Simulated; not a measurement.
# Tb2Ge4Si2Li, PBE: a self-consistent calculation at fixed positions

Program: an electronic-structure code (development build), plane waves with its own PAW datasets. The cell is a known structure type with other elements put in, at an estimated volume. It was generated, and needn't be a real material.

## Input

Lengths are in Å, energies in eV and positions fractional. Keys for the starting density, mixing and convergence are left out.

```yaml
crystal:
  lattice:
    - [4.08766506, 0.0, 0.0]
    - [2.04383253, -10.38498799, 0.0]
    - [0.0, 0.0, -4.30870029]
  atoms:
    - { symbol: Tb, position: [0.16537, 0.66926, 0.0], spin: 6.0 }
    - { symbol: Tb, position: [0.83463, 0.33074, 0.0], spin: -6.0 }
    - { symbol: Ge, position: [0.05651, 0.88698, 0.5] }
    - { symbol: Ge, position: [0.94349, 0.11302, 0.5] }
    - { symbol: Ge, position: [0.4433, 0.1134, 0.0] }
    - { symbol: Ge, position: [0.5567, 0.8866, 0.0] }
    - { symbol: Si, position: [0.28647, 0.42706, 0.5] }
    - { symbol: Si, position: [0.71353, 0.57294, 0.5] }
    - { symbol: Li, position: [0.0, 0.0, 0.0] }
kpoints:
  mp_grid: { grid: [5, 2, 4], shift: [0.0, 0.5, 0.5] }
magnetization:
  spin_polarized: true
scf:
  occupations: { method: fermi_dirac }
hamiltonian:
  pseudopotentials: { kind: paw }
  xc: pbe
basis:
  ecutwfc: 420
```

## Result

- Free energy: -38546.3486 eV per cell, -4282.9276 eV per atom (its zero depends on the PAW datasets)
- Energy extrapolated to zero smearing: -38546.1236 eV per cell
- Valence electrons: 105
- k-points at the start of the run: 10
- Spin: collinear
- Total spin moment of the cell: about 0.0 μB

Electrons near each atom are the smooth valence density's integral over a sphere (radii in Å: Tb 1.40, Ge 1.40, Si 1.40, Li 1.40). The spheres may overlap, only waves up to 11 Å⁻¹ are summed, and the values aren't ionic charges. The spin moments are the program's own, from other spheres that don't overlap.

| Atom | Electrons | Spin moment, μB |
|---|---|---|
| Tb 1 | 16.73 | 5.83 |
| Tb 2 | 16.73 | -5.83 |
| Ge 3 | 12.96 | -0.01 |
| Ge 4 | 12.96 | 0.01 |
| Ge 5 | 13.02 | 0.01 |
| Ge 6 | 13.02 | -0.01 |
| Si 7 | 3.20 | 0.00 |
| Si 8 | 3.20 | 0.00 |
| Li 9 | 3.80 | 0.00 |

Long-wave Fourier components of the smooth valence density, as its integral over the cell times exp(-iG·r), in electrons:

| h k l | d, Å | Re | Im |
|---|---|---|---|
| 0 1 0 | 10.385 | 19.7 | 0.00 |
| 0 2 0 | 5.192 | -3.69 | 0.00 |
| 0 0 1 | 4.309 | 26.8 | 0.00 |
| 1 0 0 | 4.011 | 15.4 | 0.00 |
| 1 1 0 | 4.011 | 15.4 | 0.00 |
| 0 1 1 | 3.980 | -7.72 | 0.00 |
| 0 1 -1 | 3.980 | -7.72 | 0.00 |
| 1 2 0 | 3.520 | -21.4 | 0.00 |
| 1 -1 0 | 3.520 | -21.4 | 0.00 |
| 0 3 0 | 3.462 | 4.60 | 0.00 |
| 0 2 1 | 3.316 | -12.8 | 0.00 |
| 0 2 -1 | 3.316 | -12.8 | 0.00 |
| 1 0 1 | 2.936 | -22.0 | 0.00 |
| 1 0 -1 | 2.936 | -22.0 | 0.00 |

This state isn't known to be the ground state. An open f shell has many self-consistent states, and a run often ends in a higher one.
